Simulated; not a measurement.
# Br2Yb2O2, PBEsol: a self-consistent calculation at fixed positions

Program: an electronic-structure code (development build), plane waves with its own PAW datasets. The cell matches entry 1542172 of the Crystallography Open Database, at 0.981 times its volume per atom.

## Input

Lengths are in Å, energies in eV and positions fractional. Keys for the starting density, mixing and convergence are left out.

```yaml
crystal:
  lattice:
    - [3.76031612, 0.0, 0.0]
    - [0.0, 3.76031612, 0.0]
    - [0.0, 0.0, 8.25546718]
  atoms:
    - { symbol: Br, position: [0.0, 0.5, 0.67] }
    - { symbol: Br, position: [0.5, 0.0, 0.33] }
    - { symbol: Yb, position: [0.0, 0.5, 0.133] }
    - { symbol: Yb, position: [0.5, 0.0, 0.867] }
    - { symbol: O, position: [0.0, 0.0, 0.0] }
    - { symbol: O, position: [0.5, 0.5, 0.0] }
kpoints:
  mp_grid: { grid: [5, 5, 2], shift: [0.0, 0.0, 0.5] }
magnetization:
  spin_polarized: false
scf:
  occupations: { method: cold, width: 0.0296 }
  lower_state_search: "off"
hamiltonian:
  pseudopotentials: { kind: paw }
  xc: pbesol
basis:
  ecutwfc: 420
```

## Result

- Free energy: -33957.0427 eV per cell, -5659.5071 eV per atom (its zero depends on the PAW datasets)
- Energy extrapolated to zero smearing: -33957.0425 eV per cell
- Valence electrons: 74
- k-points at the start of the run: 6
- Spin: not polarised

Electrons near each atom are the smooth valence density's integral over a sphere (radii in Å: Br 1.40, Yb 1.40, O 0.95). The spheres may overlap, only waves up to 11 Å⁻¹ are summed, and the values aren't ionic charges.

| Atom | Electrons |
|---|---|
| Br 1 | 6.08 |
| Br 2 | 6.08 |
| Yb 3 | 22.23 |
| Yb 4 | 22.23 |
| O 5 | 5.74 |
| O 6 | 5.74 |

Long-wave Fourier components of the smooth valence density, as its integral over the cell times exp(-iG·r), in electrons:

| h k l | d, Å | Re | Im |
|---|---|---|---|
| 0 0 1 | 8.255 | 35.7 | 0.00 |
| 0 0 2 | 4.128 | 2.00 | 0.00 |
| 0 1 1 | 3.422 | 0.00 | 19.7 |
| 0 1 -1 | 3.422 | 0.00 | -19.7 |
| 1 0 1 | 3.422 | 0.00 | -19.7 |
| 1 0 -1 | 3.422 | 0.00 | 19.7 |
| 0 1 2 | 2.780 | 0.00 | 35.2 |
| 0 1 -2 | 2.780 | 0.00 | -35.2 |
| 1 0 2 | 2.780 | 0.00 | -35.2 |
| 1 0 -2 | 2.780 | 0.00 | 35.2 |
| 0 0 3 | 2.752 | -11.9 | 0.00 |
| 1 1 0 | 2.659 | -26.3 | 0.00 |
| 1 -1 0 | 2.659 | -26.3 | 0.00 |
| 1 1 1 | 2.531 | -9.82 | 0.00 |

This state isn't known to be the ground state.
